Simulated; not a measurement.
# Cs3O6, LDA: a self-consistent calculation at fixed positions

Program: an electronic-structure code (development build), plane waves with its own PAW datasets. The cell is a slab in vacuum. It was generated, and needn't be a real material.

## Input

Lengths are in Å, energies in eV and positions fractional. Keys for the starting density, mixing and convergence are left out.

```yaml
crystal:
  lattice:
    - [4.559788, 0.0, 0.0]
    - [-0.023177, -4.593969, 0.0]
    - [0.0, 0.0, 21.686733]
  atoms:
    - { symbol: Cs, position: [0.255036, 0.254617, 0.084911] }
    - { symbol: Cs, position: [0.750247, 0.761529, 0.258274] }
    - { symbol: Cs, position: [0.253087, 0.248807, 0.430407] }
    - { symbol: O, position: [0.752653, 0.749111, 0.115035] }
    - { symbol: O, position: [0.253636, 0.255257, 0.285701] }
    - { symbol: O, position: [0.754292, 0.765078, 0.459145] }
    - { symbol: O, position: [0.739384, 0.763244, 0.058046] }
    - { symbol: O, position: [0.259996, 0.256962, 0.232324] }
    - { symbol: O, position: [0.751294, 0.756855, 0.402211] }
kpoints:
  mp_grid: { grid: [4, 4, 1], shift: [0.5, 0.5, 0.0] }
magnetization:
  spin_polarized: false
scf:
  occupations: { method: fermi_dirac }
  lower_state_search: "off"
hamiltonian:
  pseudopotentials: { kind: paw }
  xc: lda
basis:
  ecutwfc: 420
```

## Result

- Free energy: -19836.2333 eV per cell, -2204.0259 eV per atom (its zero depends on the PAW datasets)
- Energy extrapolated to zero smearing: -19835.9586 eV per cell
- Valence electrons: 63
- k-points at the start of the run: 8
- Spin: not polarised

Electrons near each atom are the smooth valence density's integral over a sphere (radii in Å: Cs 1.40, O 0.95). The spheres may overlap, only waves up to 11 Å⁻¹ are summed, and the values aren't ionic charges.

| Atom | Electrons |
|---|---|
| Cs 1 | 6.66 |
| Cs 2 | 6.67 |
| Cs 3 | 6.66 |
| O 4 | 5.94 |
| O 5 | 6.20 |
| O 6 | 5.95 |
| O 7 | 5.94 |
| O 8 | 6.20 |
| O 9 | 5.95 |

Long-wave Fourier components of the smooth valence density, as its integral over the cell times exp(-iG·r), in electrons:

| h k l | d, Å | Re | Im |
|---|---|---|---|
| 0 0 1 | 21.687 | -2.12 | -39.7 |
| 0 0 2 | 10.843 | 2.25 | -0.12 |
| 0 0 3 | 7.229 | -2.42 | -16.6 |
| 0 0 4 | 5.422 | 3.80 | -0.98 |
| 0 1 0 | 4.594 | 1.01 | 5.29 |
| 1 0 0 | 4.560 | -0.80 | 5.35 |
| 0 1 1 | 4.494 | -0.71 | -0.28 |
| 0 1 -1 | 4.494 | -0.20 | 0.35 |
| 1 0 1 | 4.462 | -0.73 | 0.59 |
| 1 0 -1 | 4.462 | -0.27 | -0.55 |
| 0 0 5 | 4.337 | -6.96 | -25.7 |
| 0 1 2 | 4.230 | 2.00 | 10.2 |
| 0 1 -2 | 4.230 | -0.42 | 9.43 |
| 1 0 2 | 4.203 | 1.37 | 10.2 |

This state isn't known to be the ground state.
